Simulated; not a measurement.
# Co2CrGa, PBE with spin-orbit coupling: a self-consistent calculation at fixed positions

Program: an electronic-structure code (development build), plane waves with its own PAW datasets. The cell matches entry 1524165 of the Crystallography Open Database, at 0.997 times its volume per atom.

## Input

Lengths are in Å, energies in eV and positions fractional. Keys for the starting density, mixing and convergence are left out.

```yaml
crystal:
  lattice:
    - [0.0, 2.89976, 2.89976]
    - [2.89976, 0.0, 2.89976]
    - [2.89976, 2.89976, 0.0]
  atoms:
    - { symbol: Co, position: [0.25, 0.25, 0.25] }
    - { symbol: Co, position: [0.75, 0.75, 0.75] }
    - { symbol: Cr, position: [0.0, 0.0, 0.0] }
    - { symbol: Ga, position: [0.5, 0.5, 0.5] }
kpoints:
  mp_grid: { grid: [5, 5, 5], shift: [0.0, 0.0, 0.0] }
magnetization:
  noncollinear: true
  spin_orbit: true
scf:
  occupations: { method: fermi_dirac }
hamiltonian:
  pseudopotentials: { kind: paw_fr }
  xc: pbe
basis:
  ecutwfc: 420
```

## Result

- Free energy: -17413.7012 eV per cell, -4353.4253 eV per atom (its zero depends on the PAW datasets)
- Energy extrapolated to zero smearing: -17413.5423 eV per cell
- Valence electrons: 61
- k-points at the start of the run: 10
- Spin: spinor wavefunctions, with every site's spin moment under 0.01 μB

Electrons near each atom are the smooth valence density's integral over a sphere (radii in Å: Co 1.39, Cr 1.40, Ga 1.40). The spheres may overlap, only waves up to 11 Å⁻¹ are summed, and the values aren't ionic charges.

| Atom | Electrons |
|---|---|
| Co 1 | 16.79 |
| Co 2 | 16.79 |
| Cr 3 | 13.44 |
| Ga 4 | 12.36 |

Long-wave Fourier components of the smooth valence density, as its integral over the cell times exp(-iG·r), in electrons:

| h k l | d, Å | Re | Im |
|---|---|---|---|
| 0 0 1 | 3.348 | 0.41 | 0.00 |
| 0 1 0 | 3.348 | 0.41 | 0.00 |
| 1 0 0 | 3.348 | 0.41 | 0.00 |
| 1 1 1 | 3.348 | 0.41 | 0.00 |
| 0 1 1 | 2.900 | -6.74 | 0.00 |
| 1 0 1 | 2.900 | -6.74 | 0.00 |
| 1 1 0 | 2.900 | -6.74 | 0.00 |
| 1 2 1 | 2.050 | 33.3 | 0.00 |
| 2 1 1 | 2.050 | 33.3 | 0.00 |
| 0 1 -1 | 2.050 | 33.3 | 0.00 |
| 1 0 -1 | 2.050 | 33.3 | 0.00 |
| 1 1 2 | 2.050 | 33.3 | 0.00 |
| 1 -1 0 | 2.050 | 33.3 | 0.00 |
| 1 1 -1 | 1.749 | -0.63 | 0.00 |

A later search on this cell and these settings reached a state 127 meV per atom lower, so the state above isn't the ground state.
